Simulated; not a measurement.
# La2Rb2S4O2, PBE: a self-consistent calculation at fixed positions

Program: an electronic-structure code (development build), plane waves with its own PAW datasets. The cell is a known structure type with other elements put in, at an estimated volume. It was generated, and needn't be a real material.

## Input

Lengths are in Å, energies in eV and positions fractional. Keys for the starting density, mixing and convergence are left out.

```yaml
crystal:
  lattice:
    - [4.364119, 0.0, 0.0]
    - [0.0, 4.34759, 0.0]
    - [0.0, 0.0, 13.561936]
  atoms:
    - { symbol: La, position: [0.25, 0.25, 0.09806] }
    - { symbol: La, position: [0.75, 0.75, 0.90194] }
    - { symbol: Rb, position: [0.25, 0.25, 0.60783] }
    - { symbol: Rb, position: [0.75, 0.75, 0.39217] }
    - { symbol: S, position: [0.25, 0.25, 0.4116] }
    - { symbol: S, position: [0.75, 0.75, 0.5884] }
    - { symbol: S, position: [0.25, 0.25, 0.7909] }
    - { symbol: S, position: [0.75, 0.75, 0.2091] }
    - { symbol: O, position: [0.75, 0.25, 0.0] }
    - { symbol: O, position: [0.25, 0.75, 0.0] }
kpoints:
  mp_grid: { grid: [4, 4, 2], shift: [0.5, 0.5, 0.5] }
magnetization:
  spin_polarized: false
scf:
  occupations: { method: gaussian, width: 0.0535 }
  lower_state_search: "off"
hamiltonian:
  pseudopotentials: { kind: paw }
  xc: pbe
basis:
  ecutwfc: 420
```

## Result

- Free energy: -23784.2585 eV per cell, -2378.4258 eV per atom (its zero depends on the PAW datasets)
- Energy extrapolated to zero smearing: -23784.2506 eV per cell
- Valence electrons: 76
- k-points at the start of the run: 4
- Spin: not polarised

Electrons near each atom are the smooth valence density's integral over a sphere (radii in Å: La 1.40, Rb 1.40, S 1.32, O 0.95). The spheres may overlap, only waves up to 11 Å⁻¹ are summed, and the values aren't ionic charges.

| Atom | Electrons |
|---|---|
| La 1 | 8.05 |
| La 2 | 8.05 |
| Rb 3 | 7.64 |
| Rb 4 | 7.64 |
| S 5 | 5.10 |
| S 6 | 5.10 |
| S 7 | 5.16 |
| S 8 | 5.16 |
| O 9 | 5.58 |
| O 10 | 5.58 |

Long-wave Fourier components of the smooth valence density, as its integral over the cell times exp(-iG·r), in electrons:

| h k l | d, Å | Re | Im |
|---|---|---|---|
| 0 0 1 | 13.562 | 8.44 | 0.00 |
| 0 0 2 | 6.781 | 16.2 | 0.00 |
| 0 0 3 | 4.521 | 7.63 | 0.00 |
| 1 0 1 | 4.154 | 3.80 | 0.00 |
| 1 0 -1 | 4.154 | -3.80 | 0.00 |
| 0 1 1 | 4.140 | 3.79 | 0.00 |
| 0 1 -1 | 4.140 | -3.79 | 0.00 |
| 1 0 2 | 3.670 | -10.4 | 0.00 |
| 1 0 -2 | 3.670 | 10.4 | 0.00 |
| 0 1 2 | 3.660 | -10.4 | 0.00 |
| 0 1 -2 | 3.660 | 10.4 | 0.00 |
| 0 0 4 | 3.390 | -6.97 | 0.00 |
| 1 0 3 | 3.140 | -10.3 | 0.00 |
| 1 0 -3 | 3.140 | 10.3 | 0.00 |

This state isn't known to be the ground state.
